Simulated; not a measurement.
# O4Cl2Cd2Bi2, PBE: a self-consistent calculation at fixed positions

Program: an electronic-structure code (development build), plane waves with its own PAW datasets. The cell is strained, with displaced atoms. It was generated, and needn't be a real material.

## Input

Lengths are in Å, energies in eV and positions fractional. Keys for the starting density, mixing and convergence are left out.

```yaml
crystal:
  lattice:
    - [7.549437, 0.051522, 0.201591]
    - [0.028109, 4.142369, 0.011206]
    - [-1.0472, 0.007848, 5.786126]
  atoms:
    - { symbol: O, position: [0.862558, 0.246268, 0.498801] }
    - { symbol: O, position: [0.142302, 0.771105, 0.488371] }
    - { symbol: O, position: [0.405939, 0.234834, 0.58361] }
    - { symbol: O, position: [0.633182, 0.787226, 0.435342] }
    - { symbol: Cl, position: [0.837499, 0.746629, 0.063342] }
    - { symbol: Cl, position: [0.195076, 0.233649, 0.936267] }
    - { symbol: Cd, position: [0.885978, 0.743659, 0.622112] }
    - { symbol: Cd, position: [0.083236, 0.298788, 0.366812] }
    - { symbol: Bi, position: [0.557341, 0.280099, 0.25907] }
    - { symbol: Bi, position: [0.410091, 0.81452, 0.687056] }
kpoints:
  mp_grid: { grid: [3, 4, 3], shift: [0.0, 0.5, 0.5] }
magnetization:
  spin_polarized: false
scf:
  occupations: { method: fermi_dirac }
  lower_state_search: "off"
hamiltonian:
  pseudopotentials: { kind: paw }
  xc: pbe
basis:
  ecutwfc: 420
```

## Result

- Free energy: -45729.0817 eV per cell, -4572.9082 eV per atom (its zero depends on the PAW datasets)
- Energy extrapolated to zero smearing: -45729.0816 eV per cell
- Valence electrons: 108
- k-points at the start of the run: 18
- Spin: not polarised

Electrons near each atom are the smooth valence density's integral over a sphere (radii in Å: O 0.95, Cl 1.28, Cd 1.40, Bi 1.40). The spheres may overlap, only waves up to 11 Å⁻¹ are summed, and the values aren't ionic charges.

| Atom | Electrons |
|---|---|
| O 1 | 5.67 |
| O 2 | 5.66 |
| O 3 | 5.80 |
| O 4 | 5.64 |
| Cl 5 | 6.19 |
| Cl 6 | 6.20 |
| Cd 7 | 18.91 |
| Cd 8 | 18.95 |
| Bi 9 | 12.54 |
| Bi 10 | 13.13 |

Long-wave Fourier components of the smooth valence density, as its integral over the cell times exp(-iG·r), in electrons:

| h k l | d, Å | Re | Im |
|---|---|---|---|
| 1 0 0 | 7.464 | 10.9 | 0.94 |
| 0 0 1 | 5.812 | -40.3 | -1.53 |
| 1 0 -1 | 4.966 | -12.3 | 0.17 |
| 1 0 1 | 4.282 | -8.07 | -3.51 |
| 0 1 0 | 4.142 | -0.45 | 0.00 |
| 2 0 0 | 3.732 | 14.8 | 5.13 |
| 1 1 0 | 3.644 | -22.2 | 0.70 |
| 1 -1 0 | 3.600 | 9.38 | -2.76 |
| 2 0 -1 | 3.382 | 22.3 | 3.20 |
| 0 1 1 | 3.381 | -28.3 | 3.74 |
| 0 1 -1 | 3.365 | 28.7 | -11.3 |
| 1 1 -1 | 3.189 | 6.09 | 3.75 |
| 1 -1 -1 | 3.172 | -4.13 | -2.88 |
| 1 1 1 | 2.995 | 4.71 | -0.79 |

This state isn't known to be the ground state.
